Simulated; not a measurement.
# S2Zr, PBE: a self-consistent calculation at fixed positions

Program: an electronic-structure code (development build), plane waves with its own PAW datasets. The cell is a known structure type with other elements put in, then strained and with its atoms displaced. It was generated, and needn't be a real material.

## Input

Lengths are in Å, energies in eV and positions fractional. Keys for the starting density, mixing and convergence are left out.

```yaml
crystal:
  lattice:
    - [3.180107, -0.08541, 0.033038]
    - [-1.664021, 2.886171, -0.005824]
    - [-1.555843, 1.012532, 5.681151]
  atoms:
    - { symbol: S, position: [0.206897, 0.712658, 0.77253] }
    - { symbol: S, position: [0.741861, 0.238129, 0.255302] }
    - { symbol: Zr, position: [0.998011, 0.997171, 0.004099] }
kpoints:
  mp_grid: { grid: [7, 6, 3], shift: [0.0, 0.5, 0.0] }
magnetization:
  spin_polarized: false
scf:
  occupations: { method: fermi_dirac }
  lower_state_search: "off"
hamiltonian:
  pseudopotentials: { kind: paw }
  xc: pbe
basis:
  ecutwfc: 420
```

## Result

- Free energy: -5989.8065 eV per cell, -1996.6022 eV per atom (its zero depends on the PAW datasets)
- Energy extrapolated to zero smearing: -5989.8004 eV per cell
- Valence electrons: 24
- k-points at the start of the run: 63
- Spin: not polarised

Electrons near each atom are the smooth valence density's integral over a sphere (radii in Å: S 1.32, Zr 1.40). The spheres may overlap, only waves up to 11 Å⁻¹ are summed, and the values aren't ionic charges.

| Atom | Electrons |
|---|---|
| S 1 | 5.84 |
| S 2 | 5.71 |
| Zr 3 | 11.02 |

Long-wave Fourier components of the smooth valence density, as its integral over the cell times exp(-iG·r), in electrons:

| h k l | d, Å | Re | Im |
|---|---|---|---|
| 0 0 1 | 5.693 | 10.1 | -0.31 |
| 0 0 2 | 2.846 | 0.89 | 0.56 |
| 0 1 0 | 2.798 | 5.08 | 0.02 |
| 1 -1 -1 | 2.792 | 5.04 | 0.07 |
| 1 -1 0 | 2.704 | 0.84 | -0.05 |
| 0 1 1 | 2.702 | 0.85 | -0.34 |
| 1 0 0 | 2.688 | 5.64 | 0.10 |
| 1 0 -1 | 2.568 | 1.15 | -0.79 |
| 0 1 -1 | 2.356 | 7.28 | 0.96 |
| 1 -1 -2 | 2.347 | 7.26 | 0.77 |
| 1 0 1 | 2.312 | 7.13 | 0.19 |
| 1 -1 1 | 2.198 | 3.55 | -0.11 |
| 0 1 2 | 2.193 | 3.53 | -0.14 |
| 1 0 -2 | 2.102 | 2.92 | 0.02 |

This state isn't known to be the ground state.
